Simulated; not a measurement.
# S4Cu2Al2, PBE: a self-consistent calculation at fixed positions

Program: an electronic-structure code (development build), plane waves with its own PAW datasets. The cell is disordered. It was generated, and needn't be a real material.

## Input

Lengths are in Å, energies in eV and positions fractional. Keys for the starting density, mixing and convergence are left out.

```yaml
crystal:
  lattice:
    - [5.213368, -0.331246, -1.784716]
    - [-0.719244, 5.449639, -0.956]
    - [0.531815, 0.060627, 5.548829]
  atoms:
    - { symbol: S, position: [0.74971, 0.702617, 0.76574] }
    - { symbol: S, position: [0.861751, 0.162293, 0.989752] }
    - { symbol: S, position: [0.593422, 0.303572, 0.424503] }
    - { symbol: S, position: [0.230364, 0.917226, 0.862129] }
    - { symbol: Cu, position: [0.42091, 0.808769, 0.352045] }
    - { symbol: Cu, position: [0.082695, 0.194248, 0.496307] }
    - { symbol: Al, position: [0.898255, 0.663203, 0.318567] }
    - { symbol: Al, position: [0.451055, 0.41027, 0.962346] }
kpoints:
  mp_grid: { grid: [4, 4, 4], shift: [0.0, 0.5, 0.0] }
magnetization:
  spin_polarized: false
scf:
  occupations: { method: fermi_dirac }
  lower_state_search: "off"
hamiltonian:
  pseudopotentials: { kind: paw }
  xc: pbe
basis:
  ecutwfc: 420
```

## Result

- Free energy: -17930.0754 eV per cell, -2241.2594 eV per atom (its zero depends on the PAW datasets)
- Energy extrapolated to zero smearing: -17930.0043 eV per cell
- Valence electrons: 68
- k-points at the start of the run: 32
- Spin: not polarised

Electrons near each atom are the smooth valence density's integral over a sphere (radii in Å: S 1.32, Cu 1.40, Al 1.40). The spheres may overlap, only waves up to 11 Å⁻¹ are summed, and the values aren't ionic charges.

| Atom | Electrons |
|---|---|
| S 1 | 5.09 |
| S 2 | 5.04 |
| S 3 | 5.11 |
| S 4 | 4.99 |
| Cu 5 | 18.08 |
| Cu 6 | 18.04 |
| Al 7 | 1.71 |
| Al 8 | 1.69 |

Long-wave Fourier components of the smooth valence density, as the integral over the cell of the density times exp(-iG·r), in electrons:

| h k l | d, Å | Re | Im |
|---|---|---|---|
| 0 1 0 | 5.414 | 13.4 | -1.19 |
| 0 0 1 | 5.303 | -22.6 | -9.12 |
| 1 0 0 | 5.289 | -0.76 | -10.2 |
| 1 0 -1 | 4.353 | 4.52 | -1.02 |
| 0 1 -1 | 4.258 | -10.9 | 9.13 |
| 1 -1 0 | 4.158 | 1.22 | 14.9 |
| 1 1 0 | 3.494 | 3.84 | -31.8 |
| 0 1 1 | 3.446 | 1.66 | 3.86 |
| 1 1 -1 | 3.442 | 12.6 | 24.1 |
| 1 -1 -1 | 3.344 | -14.0 | -23.2 |
| 1 0 1 | 3.336 | -7.21 | 22.0 |
| 1 -1 1 | 3.204 | 3.98 | -0.97 |
| 0 2 0 | 2.707 | -24.2 | 0.30 |
| 1 0 -2 | 2.664 | 8.36 | 7.43 |

This state isn't known to be the ground state.
